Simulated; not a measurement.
# Ti2Ca2Si2O10, PBEsol: a self-consistent calculation at fixed positions

Program: an electronic-structure code (development build), plane waves with its own PAW datasets. The cell matches entry 9001842 of the Crystallography Open Database, at 0.979 times its volume per atom.

## Input

Lengths are in Å, energies in eV and positions fractional. Keys for the starting density, mixing and convergence are left out.

```yaml
crystal:
  lattice:
    - [-6.99382096, 0.0, 0.0]
    - [-1.3011238, -4.32762844, 2.97403981]
    - [-1.3011238, 4.32762844, 2.97403981]
  atoms:
    - { symbol: Ti, position: [0.5, 0.5, 0.5] }
    - { symbol: Ti, position: [0.0, 0.5, 0.5] }
    - { symbol: Ca, position: [0.75, 0.83316, 0.16684] }
    - { symbol: Ca, position: [0.25, 0.16684, 0.83316] }
    - { symbol: Si, position: [0.25, 0.8172, 0.1828] }
    - { symbol: Si, position: [0.75, 0.1828, 0.8172] }
    - { symbol: O, position: [0.25, 0.4256, 0.5744] }
    - { symbol: O, position: [0.75, 0.5744, 0.4256] }
    - { symbol: O, position: [0.0873, 0.1167, 0.2501] }
    - { symbol: O, position: [0.4127, 0.7499, 0.8833] }
    - { symbol: O, position: [0.9127, 0.8833, 0.7499] }
    - { symbol: O, position: [0.5873, 0.2501, 0.1167] }
    - { symbol: O, position: [0.6202, 0.1844, 0.6054] }
    - { symbol: O, position: [0.8798, 0.3946, 0.8156] }
    - { symbol: O, position: [0.3798, 0.8156, 0.3946] }
    - { symbol: O, position: [0.1202, 0.6054, 0.1844] }
kpoints:
  mp_grid: { grid: [3, 4, 4], shift: [0.0, 0.0, 0.0] }
magnetization:
  spin_polarized: true
scf:
  occupations: { method: fermi_dirac }
hamiltonian:
  pseudopotentials: { kind: paw }
  xc: pbesol
total_charge: 1
basis:
  ecutwfc: 420
```

## Result

- Free energy: -15418.0444 eV per cell, -963.6278 eV per atom (its zero depends on the PAW datasets)
- Energy extrapolated to zero smearing: -15417.9196 eV per cell
- Valence electrons: 111
- k-points at the start of the run: 17
- Spin: collinear, with every site's spin moment under 0.01 μB

Electrons near each atom are the smooth valence density's integral over a sphere (radii in Å: Ti 1.40, Ca 1.40, Si 1.40, O 0.95). The spheres may overlap, only waves up to 11 Å⁻¹ are summed, and the values aren't ionic charges.

| Atom | Electrons |
|---|---|
| Ti 1 | 12.02 |
| Ti 2 | 12.02 |
| Ca 3 | 8.55 |
| Ca 4 | 8.55 |
| Si 5 | 7.31 |
| Si 6 | 7.31 |
| O 7 | 5.72 |
| O 8 | 5.72 |
| O 9 | 5.80 |
| O 10 | 5.80 |
| O 11 | 5.80 |
| O 12 | 5.80 |
| O 13 | 5.82 |
| O 14 | 5.82 |
| O 15 | 5.82 |
| O 16 | 5.82 |

Long-wave Fourier components of the smooth valence density, as its integral over the cell times exp(-iG·r), in electrons:

| h k l | d, Å | Re | Im |
|---|---|---|---|
| 0 0 1 | 4.902 | -15.3 | 0.00 |
| 0 1 0 | 4.902 | -15.3 | 0.00 |
| 1 0 1 | 4.717 | 3.26 | 0.00 |
| 1 1 0 | 4.717 | -3.26 | 0.00 |
| 0 1 -1 | 4.328 | 9.89 | 0.00 |
| 1 1 -1 | 3.586 | 0.16 | 0.00 |
| 1 -1 1 | 3.586 | -0.16 | 0.00 |
| 1 0 -1 | 3.390 | 1.32 | 0.00 |
| 1 -1 0 | 3.390 | -1.32 | 0.00 |
| 2 0 1 | 3.211 | -27.3 | 0.00 |
| 2 1 0 | 3.211 | -27.3 | 0.00 |
| 2 0 0 | 3.204 | 1.06 | 0.00 |
| 0 1 1 | 2.974 | 28.5 | 0.00 |
| 2 1 1 | 2.813 | -7.07 | 0.00 |

This state isn't known to be the ground state.
